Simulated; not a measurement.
# ReSi2Al2, PBE: a self-consistent calculation at fixed positions

Program: an electronic-structure code (development build), plane waves with its own PAW datasets. The cell is a known structure type with other elements put in, then strained and with its atoms displaced. It was generated, and needn't be a real material.

## Input

Lengths are in Å, energies in eV and positions fractional. Keys for the starting density, mixing and convergence are left out.

```yaml
crystal:
  lattice:
    - [3.915381, 0.059532, -0.045717]
    - [-1.906134, 3.378862, -0.022345]
    - [-0.072831, -0.083154, 6.061344]
  atoms:
    - { symbol: Re, position: [0.024702, 0.026182, 0.057264] }
    - { symbol: Si, position: [0.384743, 0.678332, 0.279759] }
    - { symbol: Si, position: [0.649416, 0.345518, 0.743227] }
    - { symbol: Al, position: [0.394694, 0.729756, 0.664297] }
    - { symbol: Al, position: [0.710788, 0.389554, 0.367188] }
kpoints:
  mp_grid: { grid: [5, 5, 3], shift: [0.0, 0.5, 0.5] }
magnetization:
  spin_polarized: false
scf:
  occupations: { method: cold, width: 0.0597 }
  lower_state_search: "off"
hamiltonian:
  pseudopotentials: { kind: paw }
  xc: pbe
basis:
  ecutwfc: 420
```

## Result

- Free energy: -13210.4091 eV per cell, -2642.0818 eV per atom (its zero depends on the PAW datasets)
- Energy extrapolated to zero smearing: -13210.4080 eV per cell
- Valence electrons: 29
- k-points at the start of the run: 38
- Spin: not polarised

Electrons near each atom are the smooth valence density's integral over a sphere (radii in Å: Re 1.40, Si 1.40, Al 1.40). The spheres may overlap, only waves up to 11 Å⁻¹ are summed, and the values aren't ionic charges.

| Atom | Electrons |
|---|---|
| Re 1 | 13.41 |
| Si 2 | 3.96 |
| Si 3 | 3.81 |
| Al 4 | 2.70 |
| Al 5 | 2.71 |

Long-wave Fourier components of the smooth valence density, as its integral over the cell times exp(-iG·r), in electrons:

| h k l | d, Å | Re | Im |
|---|---|---|---|
| 0 0 1 | 6.059 | 8.86 | -4.25 |
| 1 0 0 | 3.438 | 6.21 | -0.92 |
| 0 1 0 | 3.406 | 6.90 | -1.13 |
| 1 -1 0 | 3.350 | 7.63 | 0.09 |
| 1 0 -1 | 3.034 | 9.66 | 1.79 |
| 0 0 2 | 3.029 | 3.69 | -5.28 |
| 0 1 -1 | 3.003 | 7.28 | 1.33 |
| 1 0 1 | 2.948 | 6.51 | -4.19 |
| 1 -1 -1 | 2.940 | 6.49 | 3.07 |
| 0 1 1 | 2.936 | 8.53 | -4.11 |
| 1 -1 1 | 2.924 | 9.15 | -3.00 |
| 1 0 -2 | 2.312 | 5.12 | 3.03 |
| 0 1 -2 | 2.294 | 5.37 | 3.13 |
| 1 -1 -2 | 2.255 | 4.45 | 3.77 |

This state isn't known to be the ground state.
